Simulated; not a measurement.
# Sb2Cd2Ag2Au2Te4, a composed functional: a self-consistent calculation at fixed positions

Program: an electronic-structure code (development build), plane waves with its own PAW datasets. The cell is a stack of two films. It was generated, and needn't be a real material.

## Input

Lengths are in Å, energies in eV and positions fractional. Keys for the starting density, mixing and convergence are left out.

```yaml
crystal:
  lattice:
    - [4.469464, -0.003344, -0.000981]
    - [2.135485, -3.934784, -0.000167]
    - [-0.003987, -0.001394, 18.184046]
  atoms:
    - { symbol: Sb, position: [0.569897, 0.60069, 0.05514] }
    - { symbol: Sb, position: [0.923249, 0.92476, 0.276492] }
    - { symbol: Cd, position: [0.248978, 0.253406, 0.160228] }
    - { symbol: Cd, position: [0.58894, 0.578182, 0.375213] }
    - { symbol: Ag, position: [0.928593, 0.921135, 0.111997] }
    - { symbol: Ag, position: [0.262476, 0.247089, 0.319817] }
    - { symbol: Au, position: [0.943757, 0.458838, 0.478782] }
    - { symbol: Au, position: [0.932598, 0.40609, 0.744266] }
    - { symbol: Te, position: [0.638847, 0.165116, 0.666108] }
    - { symbol: Te, position: [0.637927, 0.107951, 0.952852] }
    - { symbol: Te, position: [0.261191, 0.732363, 0.557094] }
    - { symbol: Te, position: [0.266395, 0.717139, 0.831731] }
kpoints:
  mp_grid: { grid: [5, 5, 1], shift: [0.5, 0.5, 0.0] }
magnetization:
  spin_polarized: false
scf:
  occupations: { method: fermi_dirac }
  lower_state_search: "off"
hamiltonian:
  pseudopotentials: { kind: paw }
  xc: { exchange: r2scan, correlation: pbe }
basis:
  ecutwfc: 500
```

## Result

- Free energy: -99038.7218 eV per cell, -8253.2268 eV per atom (its zero depends on the PAW datasets)
- Energy extrapolated to zero smearing: -99038.6351 eV per cell
- Valence electrons: 210
- k-points at the start of the run: 13
- Spin: not polarised

Electrons near each atom are the smooth valence density's integral over a sphere (radii in Å: Sb 1.40, Cd 1.40, Ag 1.40, Au 1.40, Te 1.40). The spheres may overlap, only waves up to 11 Å⁻¹ are summed, and the values aren't ionic charges.

| Atom | Electrons |
|---|---|
| Sb 1 | 13.11 |
| Sb 2 | 13.15 |
| Cd 3 | 18.74 |
| Cd 4 | 18.93 |
| Ag 5 | 18.24 |
| Ag 6 | 18.26 |
| Au 7 | 17.92 |
| Au 8 | 17.79 |
| Te 9 | 14.01 |
| Te 10 | 14.00 |
| Te 11 | 13.99 |
| Te 12 | 13.92 |

Long-wave Fourier components of the smooth valence density, as its integral over the cell times exp(-iG·r), in electrons:

| h k l | d, Å | Re | Im |
|---|---|---|---|
| 0 0 1 | 18.184 | -4.79 | -25.6 |
| 0 0 2 | 9.092 | -11.2 | -4.64 |
| 0 0 3 | 6.061 | 3.68 | -25.6 |
| 0 0 4 | 4.546 | -11.0 | -17.2 |
| 0 1 0 | 3.933 | -14.3 | -10.8 |
| 1 0 0 | 3.927 | 8.54 | -0.71 |
| 1 1 0 | 3.845 | 4.25 | 2.33 |
| 0 1 1 | 3.844 | 23.4 | -9.78 |
| 0 1 -1 | 3.844 | 34.5 | 9.89 |
| 1 0 -1 | 3.838 | 4.03 | 7.10 |
| 1 0 1 | 3.838 | -18.6 | 1.10 |
| 1 1 -1 | 3.762 | 5.38 | 3.65 |
| 1 1 1 | 3.761 | 9.07 | 40.1 |
| 0 0 5 | 3.637 | -27.6 | 29.0 |

This state isn't known to be the ground state.
